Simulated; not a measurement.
# ZrTe4Ag2Rb2, a composed functional: a self-consistent calculation at fixed positions

Program: an electronic-structure code (development build), plane waves with its own PAW datasets. The cell is a known structure type with other elements put in, then strained and with its atoms displaced. It was generated, and needn't be a real material.

## Input

Lengths are in Å, energies in eV and positions fractional. Keys for the starting density, mixing and convergence are left out.

```yaml
crystal:
  lattice:
    - [6.368075, -0.047157, 0.256488]
    - [3.238977, -7.452819, 0.185548]
    - [-0.256882, 0.049262, -6.550791]
  atoms:
    - { symbol: Zr, position: [0.996626, 0.006718, 0.995336] }
    - { symbol: Te, position: [0.123779, 0.206346, 0.237533] }
    - { symbol: Te, position: [0.870128, 0.78525, 0.236553] }
    - { symbol: Te, position: [0.349271, 0.793806, 0.746403] }
    - { symbol: Te, position: [0.675552, 0.188837, 0.778786] }
    - { symbol: Ag, position: [0.006839, 0.014381, 0.508398] }
    - { symbol: Ag, position: [0.508092, 0.001413, 0.028685] }
    - { symbol: Rb, position: [0.478828, 0.510939, 0.272518] }
    - { symbol: Rb, position: [0.00586, 0.493511, 0.745856] }
kpoints:
  mp_grid: { grid: [3, 3, 3], shift: [0.0, 0.5, 0.0] }
magnetization:
  spin_polarized: false
scf:
  occupations: { method: fermi_dirac }
  lower_state_search: "off"
hamiltonian:
  pseudopotentials: { kind: paw }
  xc: { exchange: r2scan, correlation: pbe }
basis:
  ecutwfc: 500
```

## Result

- Free energy: -53941.3982 eV per cell, -5993.4887 eV per atom (its zero depends on the PAW datasets)
- Energy extrapolated to zero smearing: -53941.3982 eV per cell
- Valence electrons: 132
- k-points at the start of the run: 14
- Spin: not polarised

Electrons near each atom are the smooth valence density's integral over a sphere (radii in Å: Zr 1.40, Te 1.40, Ag 1.40, Rb 1.40). The spheres may overlap, only waves up to 11 Å⁻¹ are summed, and the values aren't ionic charges.

| Atom | Electrons |
|---|---|
| Zr 1 | 10.34 |
| Te 2 | 14.33 |
| Te 3 | 14.25 |
| Te 4 | 14.24 |
| Te 5 | 14.42 |
| Ag 6 | 18.14 |
| Ag 7 | 18.15 |
| Rb 8 | 7.46 |
| Rb 9 | 7.46 |

Long-wave Fourier components of the smooth valence density, as its integral over the cell times exp(-iG·r), in electrons:

| h k l | d, Å | Re | Im |
|---|---|---|---|
| 0 1 0 | 7.428 | 47.0 | -1.19 |
| 0 0 1 | 6.535 | 13.1 | -1.97 |
| 1 1 0 | 5.871 | 12.7 | -2.08 |
| 1 0 0 | 5.812 | 14.6 | 0.62 |
| 0 1 -1 | 4.942 | 10.7 | -1.58 |
| 0 1 1 | 4.872 | 11.1 | -1.36 |
| 1 1 -1 | 4.549 | -23.5 | -16.0 |
| 1 0 -1 | 4.495 | -20.3 | 18.3 |
| 1 0 1 | 4.205 | -21.7 | -9.84 |
| 1 1 1 | 4.205 | -21.7 | 24.5 |
| 1 2 0 | 3.932 | 6.72 | -3.43 |
| 1 -1 0 | 3.880 | 4.94 | 6.16 |
| 0 2 0 | 3.714 | 9.13 | -6.71 |
| 1 2 -1 | 3.463 | -17.8 | -50.1 |

This state isn't known to be the ground state.
